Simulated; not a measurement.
# Ge2Cd2S8Be4, a composed functional: a self-consistent calculation at fixed positions

Program: an electronic-structure code (development build), plane waves with its own PAW datasets. The cell is a known structure type with other elements put in, then strained and with its atoms displaced. It was generated, and needn't be a real material.

## Input

Lengths are in Å, energies in eV and positions fractional. Keys for the starting density, mixing and convergence are left out.

```yaml
crystal:
  lattice:
    - [6.261341, 0.047029, -0.036638]
    - [0.049391, 6.698116, -0.118771]
    - [-0.142574, -0.143238, 7.904342]
  atoms:
    - { symbol: Ge, position: [0.824578, 0.324993, 0.018929] }
    - { symbol: Ge, position: [0.295437, 0.694654, 0.539136] }
    - { symbol: Cd, position: [0.275657, 0.166908, 0.773129] }
    - { symbol: Cd, position: [0.793678, 0.831937, 0.266568] }
    - { symbol: S, position: [0.178691, 0.310081, 0.020017] }
    - { symbol: S, position: [0.685036, 0.673291, 0.521995] }
    - { symbol: S, position: [0.68657, 0.200345, 0.774582] }
    - { symbol: S, position: [0.18532, 0.815978, 0.279409] }
    - { symbol: S, position: [0.684971, 0.619928, 0.035796] }
    - { symbol: S, position: [0.207404, 0.355422, 0.53004] }
    - { symbol: S, position: [0.701139, 0.162309, 0.251301] }
    - { symbol: S, position: [0.210101, 0.849175, 0.763599] }
    - { symbol: Be, position: [0.303031, 0.176062, 0.291344] }
    - { symbol: Be, position: [0.814985, 0.824892, 0.805797] }
    - { symbol: Be, position: [0.304862, 0.679636, 0.985374] }
    - { symbol: Be, position: [0.809977, 0.308383, 0.489952] }
kpoints:
  mp_grid: { grid: [3, 3, 3], shift: [0.5, 0.5, 0.0] }
magnetization:
  spin_polarized: false
scf:
  occupations: { method: fermi_dirac }
  lower_state_search: "off"
hamiltonian:
  pseudopotentials: { kind: paw }
  xc:
    exchange: { pbe: { weight: 1.0, kappa: 1.192, mu: 0.1807 } }
    correlation: { pbe: { weight: 1.0, beta: 0.0743 } }
basis:
  ecutwfc: 420
```

## Result

- Free energy: -32530.3690 eV per cell, -2033.1481 eV per atom (its zero depends on the PAW datasets)
- Energy extrapolated to zero smearing: -32530.3023 eV per cell
- Valence electrons: 124
- k-points at the start of the run: 14
- Spin: not polarised

Electrons near each atom are the smooth valence density's integral over a sphere (radii in Å: Ge 1.40, Cd 1.40, S 1.32, Be 1.31). The spheres may overlap, only waves up to 11 Å⁻¹ are summed, and the values aren't ionic charges.

| Atom | Electrons |
|---|---|
| Ge 1 | 13.45 |
| Ge 2 | 13.27 |
| Cd 3 | 19.25 |
| Cd 4 | 19.06 |
| S 5 | 5.52 |
| S 6 | 5.31 |
| S 7 | 5.34 |
| S 8 | 5.34 |
| S 9 | 5.50 |
| S 10 | 5.42 |
| S 11 | 5.50 |
| S 12 | 5.75 |
| Be 13 | 1.34 |
| Be 14 | 1.20 |
| Be 15 | 1.40 |
| Be 16 | 1.40 |

Long-wave Fourier components of the smooth valence density, as its integral over the cell times exp(-iG·r), in electrons:

| h k l | d, Å | Re | Im |
|---|---|---|---|
| 0 0 1 | 7.900 | 1.34 | 1.35 |
| 0 1 0 | 6.694 | 6.32 | -0.48 |
| 1 0 0 | 6.259 | 3.50 | -1.48 |
| 0 1 -1 | 5.199 | -25.6 | -24.8 |
| 0 1 1 | 5.020 | 23.4 | -25.4 |
| 1 0 -1 | 4.963 | -28.5 | 25.9 |
| 1 0 1 | 4.851 | 43.1 | 8.05 |
| 1 1 0 | 4.605 | -6.58 | -4.20 |
| 1 -1 0 | 4.540 | 7.47 | -0.82 |
| 1 1 -1 | 4.053 | -19.8 | -11.2 |
| 0 0 2 | 3.950 | -9.84 | -0.68 |
| 1 -1 1 | 3.949 | 9.97 | -12.4 |
| 1 -1 -1 | 3.924 | -14.1 | -4.81 |
| 1 1 1 | 3.908 | 11.5 | -13.9 |

This state isn't known to be the ground state.
